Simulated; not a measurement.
# NH3, B3LYP: a self-consistent calculation at fixed positions

Program: an electronic-structure code (development build), plane waves with its own PAW datasets. The system is an isolated atom, molecule or cluster in a periodic box.

## Input

Lengths are in Å, energies in eV and positions fractional. Keys for the starting density, mixing and convergence are left out.

```yaml
crystal:
  lattice:
    - [13.113256, 0.0, 0.0]
    - [0.0, 12.384269, 0.0]
    - [0.0, 0.0, 13.326249]
  atoms:
    - { symbol: "N", position: [0.500951085, 0.472993298, 0.516848304] }
    - { symbol: H, position: [0.553301171, 0.527006702, 0.52784955] }
    - { symbol: H, position: [0.446698829, 0.494042013, 0.560440733] }
    - { symbol: H, position: [0.474244262, 0.48576218, 0.439559267] }
kpoints:
  mp_grid: { grid: [1, 1, 1], shift: [0, 0, 0] }
magnetization:
  spin_polarized: false
scf:
  occupations: { method: fixed }
hamiltonian:
  pseudopotentials: { kind: paw }
  xc: b3lyp
basis:
  ecutwfc: 420
```

## Result

- Free energy: -434.4863 eV per cell, -108.6216 eV per atom (its zero depends on the PAW datasets)
- Valence electrons: 8
- k-points at the start of the run: 1
- Spin: not polarised

Electrons near each atom are the smooth valence density's integral over a sphere (radii in Å: N 1.02, H 0.66). The spheres may overlap, only waves up to 11 Å⁻¹ are summed, and the values aren't ionic charges.

| Atom | Electrons |
|---|---|
| N 1 | 5.48 |
| H 2 | 1.06 |
| H 3 | 1.09 |
| H 4 | 0.83 |

Long-wave Fourier components of the smooth valence density, as its integral over the cell times exp(-iG·r), in electrons:

| h k l | d, Å | Re | Im |
|---|---|---|---|
| 0 0 1 | 13.326 | -7.67 | 0.71 |
| 1 0 0 | 13.113 | -7.72 | -0.08 |
| 0 1 0 | 12.384 | -7.66 | -0.92 |
| 1 0 1 | 9.347 | 7.40 | -0.62 |
| 1 0 -1 | 9.347 | 7.41 | 0.74 |
| 0 1 1 | 9.072 | 7.42 | 0.21 |
| 0 1 -1 | 9.072 | 7.28 | 1.57 |
| 1 1 0 | 9.004 | 7.36 | 0.99 |
| 1 -1 0 | 9.004 | 7.42 | -0.82 |
| 1 1 1 | 7.460 | -7.13 | -0.29 |
| 1 1 -1 | 7.460 | -7.00 | -1.58 |
| 1 -1 1 | 7.460 | -7.05 | 1.46 |
| 1 -1 -1 | 7.460 | -7.20 | 0.15 |
| 0 0 2 | 6.663 | 6.77 | -1.32 |

This state isn't known to be the ground state.
